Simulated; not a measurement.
# Fe6Ge6Ni, PBEsol: a self-consistent calculation at fixed positions

Program: an electronic-structure code (development build), plane waves with its own PAW datasets. The cell is a known structure type with other elements put in, at an estimated volume. It was generated, and needn't be a real material.

## Input

Lengths are in Å, energies in eV and positions fractional. Keys for the starting density, mixing and convergence are left out.

```yaml
crystal:
  lattice:
    - [2.48165982, 4.29835769, 0.0]
    - [-2.48165982, 4.29835769, 0.0]
    - [0.0, 0.0, 7.82239176]
  atoms:
    - { symbol: Fe, position: [0.5, 0.5, 0.252] }
    - { symbol: Fe, position: [0.5, 0.0, 0.252] }
    - { symbol: Fe, position: [0.0, 0.5, 0.252] }
    - { symbol: Fe, position: [0.0, 0.5, 0.748] }
    - { symbol: Fe, position: [0.5, 0.0, 0.748] }
    - { symbol: Fe, position: [0.5, 0.5, 0.748] }
    - { symbol: Ge, position: [0.3333, 0.3334, 0.5] }
    - { symbol: Ge, position: [0.6666, 0.6667, 0.5] }
    - { symbol: Ni, position: [0.0, 0.0, 0.5] }
    - { symbol: Ge, position: [0.0, 0.0, 0.163] }
    - { symbol: Ge, position: [0.0, 0.0, 0.837] }
    - { symbol: Ge, position: [0.3333, 0.3334, 0.0] }
    - { symbol: Ge, position: [0.6666, 0.6667, 0.0] }
kpoints:
  mp_grid: { grid: [4, 4, 3], shift: [0.0, 0.0, 0.0] }
magnetization:
  spin_polarized: false
scf:
  occupations: { method: fermi_dirac }
  lower_state_search: "off"
hamiltonian:
  pseudopotentials: { kind: paw }
  xc: pbesol
basis:
  ecutwfc: 420
```

## Result

- Free energy: -58019.8199 eV per cell, -4463.0631 eV per atom (its zero depends on the PAW datasets)
- Energy extrapolated to zero smearing: -58019.4599 eV per cell
- Valence electrons: 198
- k-points at the start of the run: 14
- Spin: not polarised

Electrons near each atom are the smooth valence density's integral over a sphere (radii in Å: Fe 1.40, Ge 1.40, Ni 1.38). The spheres may overlap, only waves up to 11 Å⁻¹ are summed, and the values aren't ionic charges.

| Atom | Electrons |
|---|---|
| Fe 1 | 16.32 |
| Fe 2 | 16.32 |
| Fe 3 | 16.32 |
| Fe 4 | 16.32 |
| Fe 5 | 16.32 |
| Fe 6 | 16.32 |
| Ge 7 | 13.34 |
| Ge 8 | 13.34 |
| Ni 9 | 17.28 |
| Ge 10 | 13.23 |
| Ge 11 | 13.23 |
| Ge 12 | 13.36 |
| Ge 13 | 13.36 |

Long-wave Fourier components of the smooth valence density, as its integral over the cell times exp(-iG·r), in electrons:

| h k l | d, Å | Re | Im |
|---|---|---|---|
| 0 0 1 | 7.822 | -4.71 | 0.00 |
| 0 1 0 | 4.298 | -11.4 | 0.01 |
| 1 0 0 | 4.298 | -11.4 | -0.01 |
| 1 1 0 | 4.298 | -11.3 | 0.00 |
| 0 0 2 | 3.911 | -29.2 | 0.00 |
| 0 1 1 | 3.767 | -3.33 | 0.00 |
| 0 1 -1 | 3.767 | -3.33 | 0.00 |
| 1 0 1 | 3.767 | -3.33 | 0.00 |
| 1 0 -1 | 3.767 | -3.33 | 0.00 |
| 1 1 1 | 3.767 | -3.33 | 0.00 |
| 1 1 -1 | 3.767 | -3.33 | 0.00 |
| 0 1 2 | 2.893 | 8.27 | 0.01 |
| 0 1 -2 | 2.893 | 8.27 | 0.01 |
| 1 0 2 | 2.893 | 8.27 | -0.01 |

This state isn't known to be the ground state.
